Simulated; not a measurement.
# Mn2Cr4Se8, PBE: a self-consistent calculation at fixed positions

Program: an electronic-structure code (development build), plane waves with its own PAW datasets. The cell is a known structure type with other elements put in, then strained and with its atoms displaced. It was generated, and needn't be a real material.

## Input

Lengths are in Å, energies in eV and positions fractional. Keys for the starting density, mixing and convergence are left out.

```yaml
crystal:
  lattice:
    - [-0.033712, 5.372098, 5.208147]
    - [5.17987, 0.051843, 5.122592]
    - [5.247422, 5.354096, -0.015709]
  atoms:
    - { symbol: Mn, position: [0.000951, 0.998689, 0.014087] }
    - { symbol: Mn, position: [0.253885, 0.261553, 0.236118] }
    - { symbol: Cr, position: [0.631055, 0.612596, 0.646525] }
    - { symbol: Cr, position: [0.130811, 0.617941, 0.647929] }
    - { symbol: Cr, position: [0.615586, 0.62574, 0.126377] }
    - { symbol: Cr, position: [0.646392, 0.126409, 0.61902] }
    - { symbol: Se, position: [0.385806, 0.39998, 0.389637] }
    - { symbol: Se, position: [0.394337, 0.855344, 0.86843] }
    - { symbol: Se, position: [0.381939, 0.376001, 0.838672] }
    - { symbol: Se, position: [0.860925, 0.405931, 0.866735] }
    - { symbol: Se, position: [0.841102, 0.40444, 0.371869] }
    - { symbol: Se, position: [0.879424, 0.854889, 0.852663] }
    - { symbol: Se, position: [0.390956, 0.848132, 0.379041] }
    - { symbol: Se, position: [0.857712, 0.886064, 0.404918] }
kpoints:
  mp_grid: { grid: [3, 3, 3], shift: [0.5, 0.5, 0.0] }
magnetization:
  spin_polarized: false
scf:
  occupations: { method: fermi_dirac }
  lower_state_search: "off"
hamiltonian:
  pseudopotentials: { kind: paw }
  xc: pbe
basis:
  ecutwfc: 420
```

## Result

- Free energy: -65059.9281 eV per cell, -4647.1377 eV per atom (its zero depends on the PAW datasets)
- Energy extrapolated to zero smearing: -65059.3735 eV per cell
- Valence electrons: 214
- k-points at the start of the run: 14
- Spin: not polarised

Electrons near each atom are the smooth valence density's integral over a sphere (radii in Å: Mn 1.40, Cr 1.40, Se 1.40). The spheres may overlap, only waves up to 11 Å⁻¹ are summed, and the values aren't ionic charges.

| Atom | Electrons |
|---|---|
| Mn 1 | 14.38 |
| Mn 2 | 14.27 |
| Cr 3 | 13.36 |
| Cr 4 | 13.51 |
| Cr 5 | 13.45 |
| Cr 6 | 13.42 |
| Se 7 | 15.15 |
| Se 8 | 15.10 |
| Se 9 | 15.21 |
| Se 10 | 15.18 |
| Se 11 | 15.11 |
| Se 12 | 15.17 |
| Se 13 | 15.08 |
| Se 14 | 15.13 |

Long-wave Fourier components of the smooth valence density, as its integral over the cell times exp(-iG·r), in electrons:

| h k l | d, Å | Re | Im |
|---|---|---|---|
| 1 0 0 | 6.111 | -11.1 | 11.7 |
| 0 0 1 | 6.083 | -8.51 | 12.2 |
| 1 1 1 | 6.056 | -14.9 | -14.1 |
| 0 1 0 | 5.978 | -15.0 | 12.3 |
| 1 0 1 | 5.337 | 2.29 | -1.82 |
| 0 1 1 | 5.230 | -2.80 | -1.38 |
| 1 1 0 | 5.172 | 4.60 | 0.85 |
| 1 1 2 | 3.748 | 26.3 | -1.14 |
| 2 1 1 | 3.739 | 24.5 | 1.09 |
| 1 -1 0 | 3.723 | 25.0 | 1.01 |
| 1 0 -1 | 3.714 | 24.0 | -5.91 |
| 0 1 -1 | 3.689 | 23.1 | 3.53 |
| 1 2 1 | 3.642 | 24.9 | 0.46 |
| 2 0 1 | 3.215 | 26.4 | 16.6 |

This state isn't known to be the ground state.
